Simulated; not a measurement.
# AgI, r2SCAN: a self-consistent calculation at fixed positions

Program: an electronic-structure code (development build), plane waves with its own PAW datasets. The cell matches entry 9008829 of the Crystallography Open Database, at 1.025 times its volume per atom.

## Input

Lengths are in Å, energies in eV and positions fractional. Keys for the starting density, mixing and convergence are left out.

```yaml
crystal:
  lattice:
    - [0.0, 3.26335351, 3.26335351]
    - [3.26335351, 0.0, 3.26335351]
    - [3.26335351, 3.26335351, 0.0]
  atoms:
    - { symbol: Ag, position: [0.0, 0.0, 0.0] }
    - { symbol: I, position: [0.25, 0.25, 0.25] }
kpoints:
  mp_grid: { grid: [5, 5, 5], shift: [0.0, 0.0, 0.0] }
magnetization:
  spin_polarized: false
scf:
  occupations: { method: fermi_dirac, width: 0.0111 }
  lower_state_search: "off"
hamiltonian:
  pseudopotentials: { kind: paw }
  xc: r2scan
basis:
  ecutwfc: 500
```

## Result

- Free energy: -15132.5775 eV per cell, -7566.2888 eV per atom (its zero depends on the PAW datasets)
- Energy extrapolated to zero smearing: -15132.5775 eV per cell
- Valence electrons: 36
- k-points at the start of the run: 10
- Spin: not polarised

Electrons near each atom are the smooth valence density's integral over a sphere (radii in Å: Ag 1.40, I 1.40). The spheres may overlap, only waves up to 11 Å⁻¹ are summed, and the values aren't ionic charges.

| Atom | Electrons |
|---|---|
| Ag 1 | 17.99 |
| I 2 | 15.15 |

Long-wave Fourier components of the smooth valence density, as its integral over the cell times exp(-iG·r), in electrons:

| h k l | d, Å | Re | Im |
|---|---|---|---|
| 0 0 1 | 3.768 | 14.5 | -12.0 |
| 0 1 0 | 3.768 | 14.5 | -12.0 |
| 1 0 0 | 3.768 | 14.5 | -12.0 |
| 1 1 1 | 3.768 | 14.5 | 12.0 |
| 0 1 1 | 3.263 | 2.58 | 0.00 |
| 1 0 1 | 3.263 | 2.58 | 0.00 |
| 1 1 0 | 3.263 | 2.58 | 0.00 |
| 0 1 -1 | 2.308 | 17.8 | 0.00 |
| 1 0 -1 | 2.308 | 17.8 | 0.00 |
| 1 1 2 | 2.308 | 17.8 | 0.00 |
| 1 -1 0 | 2.308 | 17.8 | 0.00 |
| 1 2 1 | 2.308 | 17.8 | 0.00 |
| 2 1 1 | 2.308 | 17.8 | 0.00 |
| 0 1 2 | 1.968 | 8.24 | 6.30 |

This state isn't known to be the ground state.
